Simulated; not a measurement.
# Pd2Cu2As2S4, PBE with spin-orbit coupling: a self-consistent calculation at fixed positions

Program: an electronic-structure code (development build), plane waves with its own PAW datasets. The cell is a known structure type with other elements put in, at an estimated volume. It was generated, and needn't be a real material.

## Input

Lengths are in Å, energies in eV and positions fractional. Keys for the starting density, mixing and convergence are left out.

```yaml
crystal:
  lattice:
    - [3.764644, 0.0, 0.0]
    - [1.882322, -7.956268, 0.0]
    - [0.0, 0.0, -5.865467]
  atoms:
    - { symbol: Pd, position: [0.233, 0.64, 0.75] }
    - { symbol: Pd, position: [0.873, 0.36, 0.25] }
    - { symbol: Cu, position: [0.506, 0.092, 0.751] }
    - { symbol: Cu, position: [0.598, 0.908, 0.251] }
    - { symbol: As, position: [0.282, 0.54, 0.133] }
    - { symbol: As, position: [0.822, 0.46, 0.633] }
    - { symbol: S, position: [0.466, 0.168, 0.35] }
    - { symbol: S, position: [0.634, 0.832, 0.85] }
    - { symbol: S, position: [0.166, 0.768, 0.35] }
    - { symbol: S, position: [0.934, 0.232, 0.85] }
kpoints:
  mp_grid: { grid: [5, 3, 3], shift: [0.5, 0.5, 0.0] }
magnetization:
  noncollinear: true
  spin_orbit: true
scf:
  occupations: { method: fermi_dirac }
hamiltonian:
  pseudopotentials: { kind: paw_fr }
  xc: pbe
basis:
  ecutwfc: 420
```

## Result

- Free energy: -40524.4005 eV per cell, -4052.4401 eV per atom (its zero depends on the PAW datasets)
- Energy extrapolated to zero smearing: -40524.3340 eV per cell
- Valence electrons: 128
- k-points at the start of the run: 23
- Spin: spinor wavefunctions, with every site's spin moment under 0.01 μB

Electrons near each atom are the smooth valence density's integral over a sphere (radii in Å: Pd 1.40, Cu 1.40, As 1.40, S 1.32). The spheres may overlap, only waves up to 11 Å⁻¹ are summed, and the values aren't ionic charges.

| Atom | Electrons |
|---|---|
| Pd 1 | 17.52 |
| Pd 2 | 17.52 |
| Cu 3 | 18.88 |
| Cu 4 | 18.88 |
| As 5 | 14.30 |
| As 6 | 14.30 |
| S 7 | 5.41 |
| S 8 | 5.41 |
| S 9 | 5.48 |
| S 10 | 5.48 |

Long-wave Fourier components of the smooth valence density, as its integral over the cell times exp(-iG·r), in electrons:

| h k l | d, Å | Re | Im |
|---|---|---|---|
| 0 1 0 | 7.956 | -11.5 | 0.00 |
| 0 1 1 | 4.721 | 0.89 | 3.46 |
| 0 1 -1 | 4.721 | -0.89 | 3.46 |
| 0 2 0 | 3.978 | 17.2 | 0.00 |
| 1 0 0 | 3.663 | -16.1 | 5.37 |
| 1 1 0 | 3.663 | -16.1 | 5.37 |
| 0 2 1 | 3.292 | 41.4 | -4.77 |
| 0 2 -1 | 3.292 | -41.4 | -4.77 |
| 1 0 1 | 3.107 | 5.98 | -12.7 |
| 1 0 -1 | 3.107 | -12.4 | -6.02 |
| 1 1 1 | 3.107 | -5.98 | 12.7 |
| 1 1 -1 | 3.107 | 12.4 | 6.02 |
| 1 2 0 | 3.070 | -49.5 | 16.9 |
| 1 -1 0 | 3.070 | -49.5 | 16.9 |

This state isn't known to be the ground state.
